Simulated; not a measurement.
# B2O6V2, a composed functional: a self-consistent calculation at fixed positions

Program: an electronic-structure code (development build), plane waves with its own PAW datasets. The cell is strained, with displaced atoms. It was generated, and needn't be a real material.

## Input

Lengths are in Å, energies in eV and positions fractional. Keys for the starting density, mixing and convergence are left out.

```yaml
crystal:
  lattice:
    - [2.301373, 3.921329, 0.003687]
    - [-2.250382, 3.891889, 0.006137]
    - [-0.019554, -2.598485, 4.73937]
  atoms:
    - { symbol: B, position: [0.227195, 0.247104, 0.771811] }
    - { symbol: B, position: [0.776853, 0.746917, 0.260965] }
    - { symbol: O, position: [0.94343, 0.265956, 0.721385] }
    - { symbol: O, position: [0.579376, 0.918147, 0.74708] }
    - { symbol: O, position: [0.276789, 0.52742, 0.750281] }
    - { symbol: O, position: [0.051897, 0.74937, 0.267238] }
    - { symbol: O, position: [0.429173, 0.078728, 0.265339] }
    - { symbol: O, position: [0.763527, 0.418486, 0.263489] }
    - { symbol: V, position: [0.018517, 0.011129, 0.025664] }
    - { symbol: V, position: [0.488774, 0.497014, 0.491346] }
kpoints:
  mp_grid: { grid: [5, 5, 4], shift: [0.0, 0.0, 0.0] }
magnetization:
  spin_polarized: false
scf:
  occupations: { method: fermi_dirac, width: 0.1061 }
  lower_state_search: "off"
hamiltonian:
  pseudopotentials: { kind: paw }
  xc: { exchange: b88, correlation: lda }
basis:
  ecutwfc: 420
```

## Result

- Free energy: -9668.4396 eV per cell, -966.8440 eV per atom (its zero depends on the PAW datasets)
- Energy extrapolated to zero smearing: -9668.2402 eV per cell
- Valence electrons: 68
- k-points at the start of the run: 51
- Spin: not polarised

Electrons near each atom are the smooth valence density's integral over a sphere (radii in Å: B 1.15, O 0.95, V 1.40). The spheres may overlap, only waves up to 11 Å⁻¹ are summed, and the values aren't ionic charges.

| Atom | Electrons |
|---|---|
| B 1 | 5.60 |
| B 2 | 4.92 |
| O 3 | 6.18 |
| O 4 | 5.83 |
| O 5 | 5.91 |
| O 6 | 6.13 |
| O 7 | 5.92 |
| O 8 | 5.92 |
| V 9 | 12.94 |
| V 10 | 13.57 |

Long-wave Fourier components of the smooth valence density, as the integral over the cell of the density times exp(-iG·r), in electrons:

| h k l | d, Å | Re | Im |
|---|---|---|---|
| 0 0 1 | 4.743 | -2.60 | -2.13 |
| 1 0 0 | 3.811 | 0.60 | -1.38 |
| 0 1 0 | 3.773 | -1.08 | -2.37 |
| 1 1 -1 | 3.764 | -1.09 | 0.91 |
| 1 0 -1 | 3.456 | 12.4 | 1.17 |
| 1 1 0 | 3.428 | 11.8 | -0.67 |
| 0 1 -1 | 3.424 | 13.5 | 1.97 |
| 1 0 1 | 2.645 | 17.6 | -2.69 |
| 0 1 1 | 2.634 | 18.2 | -1.61 |
| 1 1 -2 | 2.627 | 21.3 | 1.27 |
| 0 0 2 | 2.371 | -10.4 | -0.45 |
| 1 0 -2 | 2.309 | -0.84 | 2.33 |
| 1 1 1 | 2.303 | 0.43 | -3.34 |
| 0 1 -2 | 2.299 | 1.96 | 3.14 |

This state isn't known to be the ground state.
